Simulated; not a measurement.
# GdO, r2SCAN with spin-orbit coupling: a self-consistent calculation at fixed positions

Program: an electronic-structure code (development build), plane waves with its own PAW datasets. The cell is strained, with displaced atoms. It was generated, and needn't be a real material.

## Input

Lengths are in Å, energies in eV and positions fractional. Keys for the starting density, mixing and convergence are left out.

```yaml
crystal:
  lattice:
    - [0.00034, 2.781781, 2.783077]
    - [2.781406, 0.001659, 2.781757]
    - [2.783897, 2.782953, -0.000832]
  atoms:
    - { symbol: Gd, position: [0.002472, 0.021618, 0.952633], spin: 7, spin_axis: [0.70723, 0.70699, -0.00021] }
    - { symbol: O, position: [0.233204, 0.247234, 0.252111] }
kpoints:
  mp_grid: { grid: [6, 6, 6], shift: [0.0, 0.0, 0.0] }
magnetization:
  noncollinear: true
  spin_orbit: true
scf:
  occupations: { method: fermi_dirac, width: 0.0321 }
hamiltonian:
  pseudopotentials: { kind: paw_fr }
  xc: r2scan
basis:
  ecutwfc: 500
```

## Result

- Free energy: -9898.9482 eV per cell, -4949.4741 eV per atom (its zero depends on the PAW datasets)
- Energy extrapolated to zero smearing: -9898.9472 eV per cell
- Valence electrons: 24
- k-points at the start of the run: 216
- Spin: spinor wavefunctions
- Total spin moment of the cell: about (5.6, 5.6, 0.0) μB

Electrons near each atom are the smooth valence density's integral over a sphere (radii in Å: Gd 1.40, O 0.95). The spheres may overlap, only waves up to 11 Å⁻¹ are summed, and the values aren't ionic charges. The spin moments are the program's own, under a smooth weight round each atom that overlaps its neighbours', so an atom can show some of a neighbour's spin and they needn't add up to the total.

| Atom | Electrons | Spin moment (x, y, z), μB |
|---|---|---|
| Gd 1 | 15.62 | 4.87, 4.87, 0.00 |
| O 2 | 5.66 | 0.15, 0.15, 0.00 |

Long-wave Fourier components of the smooth valence density, as its integral over the cell times exp(-iG·r), in electrons:

| h k l | d, Å | Re | Im |
|---|---|---|---|
| 0 0 1 | 3.214 | 10.5 | -1.50 |
| 1 1 1 | 3.213 | 10.4 | 6.27 |
| 1 0 0 | 3.213 | 11.5 | -4.83 |
| 0 1 0 | 3.211 | 11.0 | -6.17 |
| 1 1 0 | 2.783 | 5.24 | -2.02 |
| 0 1 1 | 2.783 | 5.19 | 1.56 |
| 1 0 1 | 2.781 | 4.95 | 2.31 |
| 1 0 -1 | 1.968 | 9.01 | -1.60 |
| 1 1 2 | 1.968 | 8.70 | 3.01 |
| 2 1 1 | 1.968 | 9.22 | 1.47 |
| 0 1 -1 | 1.967 | 8.74 | -2.57 |
| 1 2 1 | 1.967 | 9.32 | 0.44 |
| 1 -1 0 | 1.966 | 9.28 | 1.03 |
| 0 1 2 | 1.679 | 4.27 | 4.27 |

This state isn't known to be the ground state.
